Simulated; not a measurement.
# Hf2Te2Bi2, r2SCAN: a self-consistent calculation at fixed positions

Program: an electronic-structure code (development build), plane waves with its own PAW datasets. The cell is a known structure type with other elements put in, then strained and with its atoms displaced. It was generated, and needn't be a real material.

## Input

Lengths are in Å, energies in eV and positions fractional. Keys for the starting density, mixing and convergence are left out.

```yaml
crystal:
  lattice:
    - [4.270203, 0.089815, -0.008139]
    - [0.089815, 4.223975, -0.032682]
    - [-0.017877, -0.071783, 9.37042]
  atoms:
    - { symbol: Hf, position: [0.914559, 0.503647, 0.224316] }
    - { symbol: Hf, position: [0.512764, 0.08115, 0.7331] }
    - { symbol: Te, position: [0.980888, 0.552278, 0.590624] }
    - { symbol: Te, position: [0.596579, 0.946221, 0.370194] }
    - { symbol: Bi, position: [0.968476, 0.994527, 0.992124] }
    - { symbol: Bi, position: [0.437236, 0.487299, 0.015974] }
kpoints:
  mp_grid: { grid: [4, 4, 2], shift: [0.5, 0.5, 0.0] }
magnetization:
  spin_polarized: false
scf:
  occupations: { method: fermi_dirac, width: 0.0717 }
  lower_state_search: "off"
hamiltonian:
  pseudopotentials: { kind: paw }
  xc: r2scan
basis:
  ecutwfc: 500
```

## Result

- Free energy: -70277.5650 eV per cell, -11712.9275 eV per atom (its zero depends on the PAW datasets)
- Energy extrapolated to zero smearing: -70277.5348 eV per cell
- Valence electrons: 114
- k-points at the start of the run: 16
- Spin: not polarised

Electrons near each atom are the smooth valence density's integral over a sphere (radii in Å: Hf 1.40, Te 1.40, Bi 1.40). The spheres may overlap, only waves up to 11 Å⁻¹ are summed, and the values aren't ionic charges.

| Atom | Electrons |
|---|---|
| Hf 1 | 23.97 |
| Hf 2 | 23.60 |
| Te 3 | 14.09 |
| Te 4 | 14.22 |
| Bi 5 | 13.09 |
| Bi 6 | 13.14 |

Long-wave Fourier components of the smooth valence density, as its integral over the cell times exp(-iG·r), in electrons:

| h k l | d, Å | Re | Im |
|---|---|---|---|
| 0 0 1 | 9.370 | 6.13 | -3.39 |
| 0 0 2 | 4.685 | -14.7 | -11.3 |
| 1 0 0 | 4.267 | -0.13 | 18.7 |
| 0 1 0 | 4.221 | -2.74 | -2.30 |
| 1 0 -1 | 3.888 | -9.71 | 16.4 |
| 1 0 1 | 3.879 | 14.5 | -28.2 |
| 0 1 -1 | 3.870 | -14.1 | -29.7 |
| 0 1 1 | 3.826 | 7.45 | 19.7 |
| 1 0 -2 | 3.160 | 10.1 | 4.31 |
| 0 1 -2 | 3.160 | -0.33 | -13.9 |
| 1 0 2 | 3.150 | 5.90 | -27.3 |
| 0 0 3 | 3.123 | 22.0 | 1.01 |
| 0 1 2 | 3.112 | -4.76 | 31.2 |
| 1 1 0 | 3.066 | -33.3 | 11.2 |

This state isn't known to be the ground state.
